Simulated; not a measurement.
# Ru4Ge4Nd2, PBE: a self-consistent calculation at fixed positions

Program: an electronic-structure code (development build), plane waves with its own PAW datasets. The cell is strained, with displaced atoms. It was generated, and needn't be a real material.

## Input

Lengths are in Å, energies in eV and positions fractional. Keys for the starting density, mixing and convergence are left out.

```yaml
crystal:
  lattice:
    - [-2.123197, 2.148095, 4.995026]
    - [4.18934, -0.008821, -0.02074]
    - [2.105554, 6.283575, -4.933505]
  atoms:
    - { symbol: Ru, position: [0.113369, 0.253978, 0.608913] }
    - { symbol: Ru, position: [0.6224, 0.221837, 0.146472] }
    - { symbol: Ru, position: [0.371126, 0.719328, 0.891809] }
    - { symbol: Ru, position: [0.898169, 0.792029, 0.363566] }
    - { symbol: Ge, position: [0.095225, 0.385335, 0.314094] }
    - { symbol: Ge, position: [0.609942, 0.391073, 0.787035] }
    - { symbol: Ge, position: [0.429491, 0.61738, 0.177391] }
    - { symbol: Ge, position: [0.948407, 0.678137, 0.678183] }
    - { symbol: Nd, position: [0.014788, 0.002057, 0.009834] }
    - { symbol: Nd, position: [0.533919, 0.056705, 0.508422] }
kpoints:
  mp_grid: { grid: [4, 5, 3], shift: [0.0, 0.5, 0.0] }
magnetization:
  spin_polarized: false
scf:
  occupations: { method: fermi_dirac }
  lower_state_search: "off"
hamiltonian:
  pseudopotentials: { kind: paw }
  xc: pbe
basis:
  ecutwfc: 420
```

## Result

- Free energy: -55357.1121 eV per cell, -5535.7112 eV per atom (its zero depends on the PAW datasets)
- Energy extrapolated to zero smearing: -55356.5519 eV per cell
- Valence electrons: 148
- k-points at the start of the run: 31
- Spin: not polarised

Electrons near each atom are the smooth valence density's integral over a sphere (radii in Å: Ru 1.40, Ge 1.40, Nd 1.40). The spheres may overlap, only waves up to 11 Å⁻¹ are summed, and the values aren't ionic charges.

| Atom | Electrons |
|---|---|
| Ru 1 | 15.42 |
| Ru 2 | 15.28 |
| Ru 3 | 15.24 |
| Ru 4 | 15.39 |
| Ge 5 | 13.67 |
| Ge 6 | 13.24 |
| Ge 7 | 13.82 |
| Ge 8 | 13.75 |
| Nd 9 | 11.57 |
| Nd 10 | 11.60 |

Long-wave Fourier components of the smooth valence density, as the integral over the cell of the density times exp(-iG·r), in electrons:

| h k l | d, Å | Re | Im |
|---|---|---|---|
| 0 0 1 | 7.721 | -2.74 | -3.68 |
| 1 0 0 | 5.246 | 3.43 | -0.35 |
| 1 0 -1 | 4.969 | -26.0 | -3.84 |
| 1 0 1 | 3.901 | -20.1 | -1.71 |
| 1 -1 -1 | 3.874 | -18.3 | 4.48 |
| 0 0 2 | 3.861 | -13.9 | -6.15 |
| 0 1 0 | 3.847 | -10.5 | -0.51 |
| 1 -1 0 | 3.703 | 2.55 | 1.70 |
| 0 1 1 | 3.679 | -4.35 | 3.25 |
| 1 0 -2 | 3.575 | -0.14 | -9.50 |
| 1 -1 -2 | 3.264 | 2.81 | 6.20 |
| 0 1 -1 | 3.247 | 0.45 | 8.77 |
| 1 -1 1 | 2.978 | 13.4 | 3.28 |
| 0 1 2 | 2.965 | 11.8 | -2.36 |

This state isn't known to be the ground state. Spin polarisation was switched off, and a magnetic state may lie much lower.
